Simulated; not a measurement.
# PtRb2Cl6, r2SCAN: a self-consistent calculation at fixed positions

Program: an electronic-structure code (development build), plane waves with its own PAW datasets. The cell matches entry 1010182 of the Crystallography Open Database, at 1.042 times its volume per atom.

## Input

Lengths are in Å, energies in eV and positions fractional. Keys for the starting density, mixing and convergence are left out.

```yaml
crystal:
  lattice:
    - [0.0, 5.010627, 5.010627]
    - [5.010627, 0.0, 5.010627]
    - [5.010627, 5.010627, 0.0]
  atoms:
    - { symbol: Pt, position: [0.0, 0.0, 0.0] }
    - { symbol: Rb, position: [0.25, 0.25, 0.25] }
    - { symbol: Rb, position: [0.75, 0.75, 0.75] }
    - { symbol: Cl, position: [0.765, 0.235, 0.235] }
    - { symbol: Cl, position: [0.235, 0.765, 0.235] }
    - { symbol: Cl, position: [0.235, 0.765, 0.765] }
    - { symbol: Cl, position: [0.765, 0.235, 0.765] }
    - { symbol: Cl, position: [0.235, 0.235, 0.765] }
    - { symbol: Cl, position: [0.765, 0.765, 0.235] }
kpoints:
  mp_grid: { grid: [3, 3, 3], shift: [0.0, 0.0, 0.0] }
magnetization:
  spin_polarized: false
scf:
  occupations: { method: fermi_dirac }
  lower_state_search: "off"
hamiltonian:
  pseudopotentials: { kind: paw }
  xc: r2scan
basis:
  ecutwfc: 500
```

## Result

- Free energy: -25607.2966 eV per cell, -2845.2552 eV per atom (its zero depends on the PAW datasets)
- Energy extrapolated to zero smearing: -25607.2965 eV per cell
- Valence electrons: 78
- k-points at the start of the run: 4
- Spin: not polarised

Electrons near each atom are the smooth valence density's integral over a sphere (radii in Å: Pt 1.40, Rb 1.40, Cl 1.28). The spheres may overlap, only waves up to 11 Å⁻¹ are summed, and the values aren't ionic charges.

| Atom | Electrons |
|---|---|
| Pt 1 | 17.05 |
| Rb 2 | 7.44 |
| Rb 3 | 7.44 |
| Cl 4 | 6.22 |
| Cl 5 | 6.22 |
| Cl 6 | 6.22 |
| Cl 7 | 6.22 |
| Cl 8 | 6.22 |
| Cl 9 | 6.22 |

Long-wave Fourier components of the smooth valence density, as its integral over the cell times exp(-iG·r), in electrons:

| h k l | d, Å | Re | Im |
|---|---|---|---|
| 0 1 0 | 5.786 | 18.7 | 0.00 |
| 1 0 0 | 5.786 | 18.7 | 0.00 |
| 0 0 1 | 5.786 | 18.7 | 0.00 |
| 1 1 1 | 5.786 | 18.7 | 0.00 |
| 0 1 1 | 5.011 | 12.7 | 0.00 |
| 1 0 1 | 5.011 | 12.7 | 0.00 |
| 1 1 0 | 5.011 | 12.7 | 0.00 |
| 1 -1 0 | 3.543 | 13.8 | 0.00 |
| 0 1 -1 | 3.543 | 13.8 | 0.00 |
| 1 0 -1 | 3.543 | 13.8 | 0.00 |
| 1 2 1 | 3.543 | 13.8 | 0.00 |
| 2 1 1 | 3.543 | 13.8 | 0.00 |
| 1 1 2 | 3.543 | 13.8 | 0.00 |
| 0 2 1 | 3.022 | 10.1 | 0.00 |

This state isn't known to be the ground state.
